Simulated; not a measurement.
# CrO3Bi, PBE +U: a self-consistent calculation at fixed positions

Program: an electronic-structure code (development build), plane waves with its own PAW datasets. The cell is a known structure type with other elements put in, at an estimated volume. It was generated, and needn't be a real material.

## Input

Lengths are in Å, energies in eV and positions fractional. Keys for the starting density, mixing and convergence are left out.

```yaml
crystal:
  lattice:
    - [3.95720218, 0.0, 0.0]
    - [0.0, 3.95720218, 0.0]
    - [0.0, 0.0, 3.95720218]
  atoms:
    - { symbol: Cr, position: [0.0, 0.0, 0.0], spin: 3.0 }
    - { symbol: O, position: [0.5, 0.0, 0.0] }
    - { symbol: O, position: [0.0, 0.5, 0.0] }
    - { symbol: O, position: [0.0, 0.0, 0.5] }
    - { symbol: Bi, position: [0.5, 0.5, 0.5] }
kpoints:
  mp_grid: { grid: [5, 5, 5], shift: [0.0, 0.0, 0.0] }
magnetization:
  spin_polarized: true
scf:
  occupations: { method: fermi_dirac }
hamiltonian:
  pseudopotentials: { kind: paw }
  xc: pbe
  hubbard:
    projectors: all-electron-ortho-atomic
    sites: [{ species: Cr, l: d, u_eff: 5.42 }]
basis:
  ecutwfc: 420
```

## Result

- Free energy: -17473.0555 eV per cell, -3494.6111 eV per atom (its zero depends on the PAW datasets)
- Energy extrapolated to zero smearing: -17473.0554 eV per cell
- Valence electrons: 47
- k-points at the start of the run: 10
- Spin: collinear
- Total spin moment of the cell: about 3.0 μB

Electrons near each atom are the smooth valence density's integral over a sphere (radii in Å: Cr 1.40, O 0.95, Bi 1.40). The spheres may overlap, only waves up to 11 Å⁻¹ are summed, and the values aren't ionic charges. The spin moments are the program's own, from other spheres that don't overlap.

| Atom | Electrons | Spin moment, μB |
|---|---|---|
| Cr 1 | 14.06 | 2.44 |
| O 2 | 5.66 | -0.02 |
| O 3 | 5.66 | -0.02 |
| O 4 | 5.66 | -0.02 |
| Bi 5 | 12.34 | 0.03 |

Eigenvalues of the Hubbard occupation matrices (spin up; spin down):

- Cr 1 3d: 0.30 0.30 0.99 0.99 0.99; 0.08 0.08 0.08 0.23 0.23

Long-wave Fourier components of the smooth valence density, as the integral over the cell of the density times exp(-iG·r), in electrons:

| h k l | d, Å | Re | Im |
|---|---|---|---|
| 0 0 1 | 3.957 | 6.01 | 0.00 |
| 0 1 0 | 3.957 | 6.01 | 0.00 |
| 1 0 0 | 3.957 | 6.01 | 0.00 |
| 0 1 1 | 2.798 | 11.7 | 0.00 |
| 0 1 -1 | 2.798 | 11.7 | 0.00 |
| 1 0 1 | 2.798 | 11.7 | 0.00 |
| 1 0 -1 | 2.798 | 11.7 | 0.00 |
| 1 1 0 | 2.798 | 11.7 | 0.00 |
| 1 -1 0 | 2.798 | 11.7 | 0.00 |
| 1 1 1 | 2.285 | -8.72 | 0.00 |
| 1 1 -1 | 2.285 | -8.72 | 0.00 |
| 1 -1 1 | 2.285 | -8.72 | 0.00 |
| 1 -1 -1 | 2.285 | -8.72 | 0.00 |
| 0 0 2 | 1.979 | 19.8 | 0.00 |

This state isn't known to be the ground state.
